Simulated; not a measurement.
# B4Lu, r2SCAN: a self-consistent calculation at fixed positions

Program: an electronic-structure code (development build), plane waves with its own PAW datasets. The cell is a known structure type with other elements put in, then strained and with its atoms displaced. It was generated, and needn't be a real material.

## Input

Lengths are in Å, energies in eV and positions fractional. Keys for the starting density, mixing and convergence are left out.

```yaml
crystal:
  lattice:
    - [-0.069729, 3.518414, -0.03637]
    - [3.469156, -0.069729, -0.011804]
    - [1.714008, 1.768387, -4.219831]
  atoms:
    - { symbol: B, position: [0.377367, 0.295556, 0.290236] }
    - { symbol: B, position: [0.617794, 0.611481, 0.751309] }
    - { symbol: Lu, position: [0.011915, 0.003163, 0.981499] }
    - { symbol: B, position: [0.791661, 0.283897, 0.451208] }
    - { symbol: B, position: [0.258708, 0.731203, 0.553045] }
kpoints:
  mp_grid: { grid: [6, 6, 4], shift: [0.5, 0.5, 0.5] }
magnetization:
  spin_polarized: false
scf:
  occupations: { method: fermi_dirac }
  lower_state_search: "off"
hamiltonian:
  pseudopotentials: { kind: paw }
  xc: r2scan
basis:
  ecutwfc: 500
```

## Result

- Free energy: -15369.1355 eV per cell, -3073.8271 eV per atom (its zero depends on the PAW datasets)
- Energy extrapolated to zero smearing: -15369.1192 eV per cell
- Valence electrons: 37
- k-points at the start of the run: 72
- Spin: not polarised

Electrons near each atom are the smooth valence density's integral over a sphere (radii in Å: B 1.15, Lu 1.40). The spheres may overlap, only waves up to 11 Å⁻¹ are summed, and the values aren't ionic charges.

| Atom | Electrons |
|---|---|
| B 1 | 2.92 |
| B 2 | 2.85 |
| Lu 3 | 23.11 |
| B 4 | 2.78 |
| B 5 | 2.88 |

Long-wave Fourier components of the smooth valence density, as the integral over the cell of the density times exp(-iG·r), in electrons:

| h k l | d, Å | Re | Im |
|---|---|---|---|
| 0 0 1 | 4.195 | 15.8 | 2.49 |
| 1 0 1 | 3.267 | 16.8 | 0.88 |
| 1 0 0 | 3.219 | 15.9 | -1.45 |
| 0 1 1 | 3.213 | 15.0 | 1.35 |
| 0 1 0 | 3.196 | 15.8 | -0.83 |
| 1 -1 0 | 2.519 | 15.2 | -1.18 |
| 1 1 1 | 2.421 | 14.8 | 1.11 |
| 1 0 2 | 2.211 | 14.1 | 1.99 |
| 0 1 2 | 2.185 | 15.0 | 2.88 |
| 1 -1 1 | 2.169 | 14.2 | 0.89 |
| 0 1 -1 | 2.169 | 15.1 | -1.35 |
| 1 0 -1 | 2.167 | 13.7 | -2.31 |
| 1 -1 -1 | 2.151 | 14.6 | -2.42 |
| 1 1 2 | 2.115 | 14.0 | 1.52 |

This state isn't known to be the ground state.
